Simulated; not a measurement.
# LuO6RuCd2, PBE: a self-consistent calculation at fixed positions

Program: an electronic-structure code (development build), plane waves with its own PAW datasets. The cell is a known structure type with other elements put in, at an estimated volume. It was generated, and needn't be a real material.

## Input

Lengths are in Å, energies in eV and positions fractional. Keys for the starting density, mixing and convergence are left out.

```yaml
crystal:
  lattice:
    - [0.0, 3.89489, 3.89489]
    - [3.89489, 0.0, 3.89489]
    - [3.89489, 3.89489, 0.0]
  atoms:
    - { symbol: Lu, position: [0.0, 0.0, 0.0] }
    - { symbol: O, position: [0.7369, 0.2631, 0.2631] }
    - { symbol: O, position: [0.2631, 0.7369, 0.2631] }
    - { symbol: O, position: [0.2631, 0.7369, 0.7369] }
    - { symbol: O, position: [0.7369, 0.2631, 0.7369] }
    - { symbol: O, position: [0.2631, 0.2631, 0.7369] }
    - { symbol: O, position: [0.7369, 0.7369, 0.2631] }
    - { symbol: Ru, position: [0.5, 0.5, 0.5] }
    - { symbol: Cd, position: [0.25, 0.25, 0.25] }
    - { symbol: Cd, position: [0.75, 0.75, 0.75] }
kpoints:
  mp_grid: { grid: [4, 4, 4], shift: [0.0, 0.0, 0.0] }
magnetization:
  spin_polarized: false
scf:
  occupations: { method: gaussian, width: 0.118 }
  lower_state_search: "off"
hamiltonian:
  pseudopotentials: { kind: paw }
  xc: pbe
basis:
  ecutwfc: 420
```

## Result

- Free energy: -40522.4243 eV per cell, -4052.2424 eV per atom (its zero depends on the PAW datasets)
- Energy extrapolated to zero smearing: -40522.4137 eV per cell
- Valence electrons: 117
- k-points at the start of the run: 8
- Spin: not polarised

Electrons near each atom are the smooth valence density's integral over a sphere (radii in Å: Lu 1.40, O 0.95, Ru 1.40, Cd 1.40). The spheres may overlap, only waves up to 11 Å⁻¹ are summed, and the values aren't ionic charges.

| Atom | Electrons |
|---|---|
| Lu 1 | 23.88 |
| O 2 | 5.76 |
| O 3 | 5.76 |
| O 4 | 5.76 |
| O 5 | 5.76 |
| O 6 | 5.76 |
| O 7 | 5.76 |
| Ru 8 | 17.07 |
| Cd 9 | 18.40 |
| Cd 10 | 18.40 |

Long-wave Fourier components of the smooth valence density, as its integral over the cell times exp(-iG·r), in electrons:

| h k l | d, Å | Re | Im |
|---|---|---|---|
| 0 1 0 | 4.497 | 5.79 | 0.00 |
| 1 0 0 | 4.497 | 5.79 | 0.00 |
| 0 0 1 | 4.497 | 5.79 | 0.00 |
| 1 1 1 | 4.497 | 5.79 | 0.00 |
| 1 1 0 | 3.895 | 10.4 | 0.00 |
| 0 1 1 | 3.895 | 10.4 | 0.00 |
| 1 0 1 | 3.895 | 10.4 | 0.00 |
| 0 1 -1 | 2.754 | 42.1 | 0.00 |
| 1 0 -1 | 2.754 | 42.1 | 0.00 |
| 1 2 1 | 2.754 | 42.1 | 0.00 |
| 1 -1 0 | 2.754 | 42.1 | 0.00 |
| 2 1 1 | 2.754 | 42.1 | 0.00 |
| 1 1 2 | 2.754 | 42.1 | 0.00 |
| 0 2 1 | 2.349 | 7.90 | 0.00 |

This state isn't known to be the ground state.
